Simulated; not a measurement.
# Tl3Tb3Si3, PBE: a self-consistent calculation at fixed positions

Program: an electronic-structure code (development build), plane waves with its own PAW datasets. The cell is a known structure type with other elements put in, at an estimated volume. It was generated, and needn't be a real material.

## Input

Lengths are in Å, energies in eV and positions fractional. Keys for the starting density, mixing and convergence are left out.

```yaml
crystal:
  lattice:
    - [7.31761949, 0.0, 0.0]
    - [-3.65880975, 6.33724482, 0.0]
    - [0.0, 0.0, 4.23526184]
  atoms:
    - { symbol: Tl, position: [0.0, 0.0, 0.0], spin: 0.0 }
    - { symbol: Tb, position: [0.5867, 0.0, 0.0], spin: 6.0 }
    - { symbol: Tb, position: [0.4133, 0.4133, 0.0], spin: 6.0 }
    - { symbol: Tb, position: [0.0, 0.5867, 0.0], spin: 6.0 }
    - { symbol: Si, position: [0.2467, 0.0, 0.5], spin: 0.0 }
    - { symbol: Si, position: [0.7533, 0.7533, 0.5], spin: 0.0 }
    - { symbol: Si, position: [0.0, 0.2467, 0.5], spin: 0.0 }
    - { symbol: Tl, position: [0.3333, 0.6667, 0.5], spin: 0.0 }
    - { symbol: Tl, position: [0.6667, 0.3333, 0.5], spin: 0.0 }
kpoints:
  mp_grid: { grid: [3, 3, 4], shift: [0.0, 0.0, 0.0] }
magnetization:
  spin_polarized: true
scf:
  occupations: { method: fermi_dirac }
hamiltonian:
  pseudopotentials: { kind: paw }
  xc: pbe
basis:
  ecutwfc: 420
```

## Result

- Free energy: -66070.8629 eV per cell, -7341.2070 eV per atom (its zero depends on the PAW datasets)
- Energy extrapolated to zero smearing: -66070.5251 eV per cell
- Valence electrons: 108
- k-points at the start of the run: 19 (the crystal's symmetry wasn't imposed)
- Spin: collinear
- Total spin moment of the cell: about 17.4 μB

Electrons near each atom are the smooth valence density's integral over a sphere (radii in Å: Tl 1.40, Tb 1.40, Si 1.40). The spheres may overlap, only waves up to 11 Å⁻¹ are summed, and the values aren't ionic charges. The spin moments are the program's own, from other spheres that don't overlap.

| Atom | Electrons | Spin moment, μB |
|---|---|---|
| Tl 1 | 11.58 | 0.00 |
| Tb 2 | 16.82 | 5.76 |
| Tb 3 | 16.82 | 5.76 |
| Tb 4 | 16.82 | 5.76 |
| Si 5 | 3.17 | -0.02 |
| Si 6 | 3.17 | -0.02 |
| Si 7 | 3.17 | -0.02 |
| Tl 8 | 11.63 | -0.01 |
| Tl 9 | 11.63 | -0.01 |

Long-wave Fourier components of the smooth valence density, as its integral over the cell times exp(-iG·r), in electrons:

| h k l | d, Å | Re | Im |
|---|---|---|---|
| 0 1 0 | 6.337 | -8.67 | 0.00 |
| 1 -1 0 | 6.337 | -8.69 | 0.00 |
| 1 0 0 | 6.337 | -8.67 | 0.00 |
| 0 0 1 | 4.235 | 27.3 | 0.00 |
| 1 -2 0 | 3.659 | 7.00 | 22.0 |
| 1 1 0 | 3.659 | 7.00 | 22.0 |
| 2 -1 0 | 3.659 | 7.00 | -22.0 |
| 0 1 1 | 3.521 | 5.28 | 0.00 |
| 0 1 -1 | 3.521 | 5.28 | 0.00 |
| 1 -1 1 | 3.521 | 5.29 | 0.00 |
| 1 -1 -1 | 3.521 | 5.28 | 0.00 |
| 1 0 1 | 3.521 | 5.28 | 0.00 |
| 1 0 -1 | 3.521 | 5.28 | 0.00 |
| 0 2 0 | 3.169 | 21.8 | 0.00 |

This state isn't known to be the ground state. An open f shell has many self-consistent states, and a run often ends in a higher one.
